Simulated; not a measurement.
# Th3N4, r2SCAN: a self-consistent calculation at fixed positions

Program: an electronic-structure code (development build), plane waves with its own PAW datasets. The cell matches entry 2310341 of the Crystallography Open Database, at 1.016 times its volume per atom.

## Input

Lengths are in Å, energies in eV and positions fractional. Keys for the starting density, mixing and convergence are left out.

```yaml
crystal:
  lattice:
    - [0.80202, -1.820132, -3.34613]
    - [0.0, 1.989002, -3.34613]
    - [8.644622, 1.820132, 3.34613]
  atoms:
    - { symbol: Th, position: [0.222, 0.222, 0.666] }
    - { symbol: Th, position: [0.778, 0.778, 0.334] }
    - { symbol: "N", position: [0.137, 0.137, 0.411] }
    - { symbol: "N", position: [0.863, 0.863, 0.589] }
    - { symbol: Th, position: [0.0, 0.0, 0.0] }
    - { symbol: "N", position: [0.389, 0.389, 0.167] }
    - { symbol: "N", position: [0.611, 0.611, 0.833] }
kpoints:
  mp_grid: { grid: [5, 5, 2], shift: [0.5, 0.5, 0.5] }
magnetization:
  spin_polarized: false
scf:
  occupations: { method: fermi_dirac }
  lower_state_search: "off"
hamiltonian:
  pseudopotentials: { kind: paw }
  xc: r2scan
basis:
  ecutwfc: 500
```

## Result

- Free energy: -41284.4286 eV per cell, -5897.7755 eV per atom (its zero depends on the PAW datasets)
- Energy extrapolated to zero smearing: -41284.4089 eV per cell
- Valence electrons: 56
- k-points at the start of the run: 15
- Spin: not polarised

Electrons near each atom are the smooth valence density's integral over a sphere (radii in Å: Th 1.40, N 1.02). The spheres may overlap, only waves up to 11 Å⁻¹ are summed, and the values aren't ionic charges.

| Atom | Electrons |
|---|---|
| Th 1 | 8.72 |
| Th 2 | 8.72 |
| N 3 | 5.01 |
| N 4 | 5.01 |
| Th 5 | 8.42 |
| N 6 | 4.73 |
| N 7 | 4.73 |

Long-wave Fourier components of the smooth valence density, as its integral over the cell times exp(-iG·r), in electrons:

| h k l | d, Å | Re | Im |
|---|---|---|---|
| 0 0 1 | 9.175 | -3.64 | 0.00 |
| 0 0 2 | 4.588 | -0.54 | 0.00 |
| 1 0 0 | 3.346 | 5.52 | 0.00 |
| 1 1 -1 | 3.346 | 5.52 | 0.00 |
| 0 1 0 | 3.346 | 5.52 | 0.00 |
| 1 0 -1 | 3.274 | -3.98 | 0.00 |
| 1 1 0 | 3.274 | -3.98 | 0.00 |
| 0 1 -1 | 3.274 | -3.98 | 0.00 |
| 0 0 3 | 3.058 | 5.79 | 0.00 |
| 1 0 1 | 3.027 | -3.70 | 0.00 |
| 1 1 -2 | 3.027 | -3.71 | 0.00 |
| 0 1 1 | 3.027 | -3.70 | 0.00 |
| 1 1 1 | 2.875 | 12.6 | 0.00 |
| 0 1 -2 | 2.875 | 12.6 | 0.00 |

This state isn't known to be the ground state.
